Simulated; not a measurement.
# InTbH3, a composed functional +U: a self-consistent calculation at fixed positions

Program: an electronic-structure code (development build), plane waves with its own PAW datasets. The cell is a known structure type with other elements put in, then strained and with its atoms displaced. It was generated, and needn't be a real material.

## Input

Lengths are in Å, energies in eV and positions fractional. Keys for the starting density, mixing and convergence are left out.

```yaml
crystal:
  lattice:
    - [3.734457, -0.014301, -0.007077]
    - [-0.014301, 3.622722, 0.043628]
    - [-0.007077, 0.043628, 3.776141]
  atoms:
    - { symbol: In, position: [0.473243, 0.50032, 0.503888] }
    - { symbol: Tb, position: [0.990277, 0.998409, 0.997688] }
    - { symbol: H, position: [0.008383, 0.996859, 0.494148] }
    - { symbol: H, position: [0.501415, 0.998319, 0.003977] }
    - { symbol: H, position: [0.988964, 0.491662, 0.996814] }
kpoints:
  mp_grid: { grid: [5, 5, 5], shift: [0.0, 0.0, 0.5] }
magnetization:
  spin_polarized: false
scf:
  occupations: { method: fermi_dirac }
hamiltonian:
  pseudopotentials: { kind: paw }
  xc: { exchange: r2scan, correlation: pbe }
  hubbard:
    projectors: all-electron-ortho-atomic
    sites: [{ species: Tb, l: f, u: 6.52, j: 0.84 }]
basis:
  ecutwfc: 500
```

## Result

- Free energy: -15609.5928 eV per cell, -3121.9186 eV per atom (its zero depends on the PAW datasets)
- Energy extrapolated to zero smearing: -15609.5750 eV per cell
- Valence electrons: 35
- k-points at the start of the run: 63
- Spin: not polarised

Electrons near each atom are the smooth valence density's integral over a sphere (radii in Å: In 1.40, Tb 1.40, H 0.66). The spheres may overlap, only waves up to 11 Å⁻¹ are summed, and the values aren't ionic charges.

| Atom | Electrons |
|---|---|
| In 1 | 11.45 |
| Tb 2 | 17.35 |
| H 3 | 0.76 |
| H 4 | 0.77 |
| H 5 | 0.81 |

Eigenvalues of the Hubbard occupation matrices (for one spin):

- Tb 2 4f: 0.01 0.01 0.03 0.99 1.00 1.00 1.00

Long-wave Fourier components of the smooth valence density, as its integral over the cell times exp(-iG·r), in electrons:

| h k l | d, Å | Re | Im |
|---|---|---|---|
| 0 0 1 | 3.775 | 5.41 | 0.38 |
| 1 0 0 | 3.734 | 5.48 | -0.64 |
| 0 1 0 | 3.622 | 5.28 | 0.13 |
| 1 0 -1 | 2.660 | 16.3 | 1.85 |
| 1 0 1 | 2.650 | 16.3 | 1.84 |
| 0 1 1 | 2.645 | 16.3 | -0.03 |
| 1 -1 0 | 2.610 | 16.0 | 1.58 |
| 1 1 0 | 2.590 | 15.9 | 1.69 |
| 0 1 -1 | 2.583 | 16.0 | 0.12 |
| 1 -1 -1 | 2.167 | 1.44 | -0.67 |
| 1 1 1 | 2.150 | 1.36 | -0.10 |
| 1 -1 1 | 2.128 | 1.37 | -0.19 |
| 1 1 -1 | 2.122 | 1.41 | -0.55 |
| 0 0 2 | 1.888 | 12.8 | 0.02 |

This state isn't known to be the ground state.
